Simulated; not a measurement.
# LaO6Ba2Nb, PBE: a self-consistent calculation at fixed positions

Program: an electronic-structure code (development build), plane waves with its own PAW datasets. The cell is a known structure type with other elements put in, then strained and with its atoms displaced. It was generated, and needn't be a real material.

## Input

Lengths are in Å, energies in eV and positions fractional. Keys for the starting density, mixing and convergence are left out.

```yaml
crystal:
  lattice:
    - [-0.002792, 4.236026, 4.239607]
    - [4.238544, 0.001064, 4.235751]
    - [4.240603, 4.234229, -0.000995]
  atoms:
    - { symbol: La, position: [0.996808, 0.037204, 0.993907] }
    - { symbol: O, position: [0.704716, 0.290835, 0.272948] }
    - { symbol: O, position: [0.271613, 0.753798, 0.283514] }
    - { symbol: O, position: [0.287369, 0.757308, 0.737424] }
    - { symbol: O, position: [0.766188, 0.196405, 0.740928] }
    - { symbol: O, position: [0.296932, 0.253713, 0.722149] }
    - { symbol: O, position: [0.737155, 0.737396, 0.264801] }
    - { symbol: Ba, position: [0.232484, 0.275918, 0.246586] }
    - { symbol: Ba, position: [0.730979, 0.716048, 0.755809] }
    - { symbol: Nb, position: [0.490305, 0.496012, 0.521961] }
kpoints:
  mp_grid: { grid: [4, 4, 4], shift: [0.0, 0.0, 0.0] }
magnetization:
  spin_polarized: false
scf:
  occupations: { method: fermi_dirac }
  lower_state_search: "off"
hamiltonian:
  pseudopotentials: { kind: paw }
  xc: pbe
basis:
  ecutwfc: 420
```

## Result

- Free energy: -26119.2918 eV per cell, -2611.9292 eV per atom (its zero depends on the PAW datasets)
- Energy extrapolated to zero smearing: -26119.2918 eV per cell
- Valence electrons: 80
- k-points at the start of the run: 36
- Spin: not polarised

Electrons near each atom are the smooth valence density's integral over a sphere (radii in Å: La 1.40, O 0.95, Ba 1.40, Nb 1.40). The spheres may overlap, only waves up to 11 Å⁻¹ are summed, and the values aren't ionic charges.

| Atom | Electrons |
|---|---|
| La 1 | 8.72 |
| O 2 | 5.77 |
| O 3 | 5.72 |
| O 4 | 5.72 |
| O 5 | 5.73 |
| O 6 | 5.82 |
| O 7 | 5.68 |
| Ba 8 | 7.36 |
| Ba 9 | 7.39 |
| Nb 10 | 12.21 |

Long-wave Fourier components of the smooth valence density, as its integral over the cell times exp(-iG·r), in electrons:

| h k l | d, Å | Re | Im |
|---|---|---|---|
| 1 0 0 | 4.897 | -7.50 | -0.17 |
| 0 0 1 | 4.894 | -6.10 | 1.61 |
| 1 1 1 | 4.893 | -4.71 | -0.31 |
| 0 1 0 | 4.891 | -4.66 | -1.41 |
| 0 1 1 | 4.241 | 14.7 | 1.01 |
| 1 1 0 | 4.238 | 14.9 | -2.27 |
| 1 0 1 | 4.235 | 15.1 | -0.22 |
| 1 0 -1 | 2.999 | 9.44 | 2.50 |
| 1 -1 0 | 2.997 | 9.23 | 1.62 |
| 2 1 1 | 2.997 | 8.77 | 2.52 |
| 1 1 2 | 2.996 | 9.42 | 1.71 |
| 1 2 1 | 2.996 | 6.95 | 2.99 |
| 0 1 -1 | 2.995 | 8.42 | -2.91 |
| 1 -1 -1 | 2.558 | 0.63 | 0.28 |

This state isn't known to be the ground state.
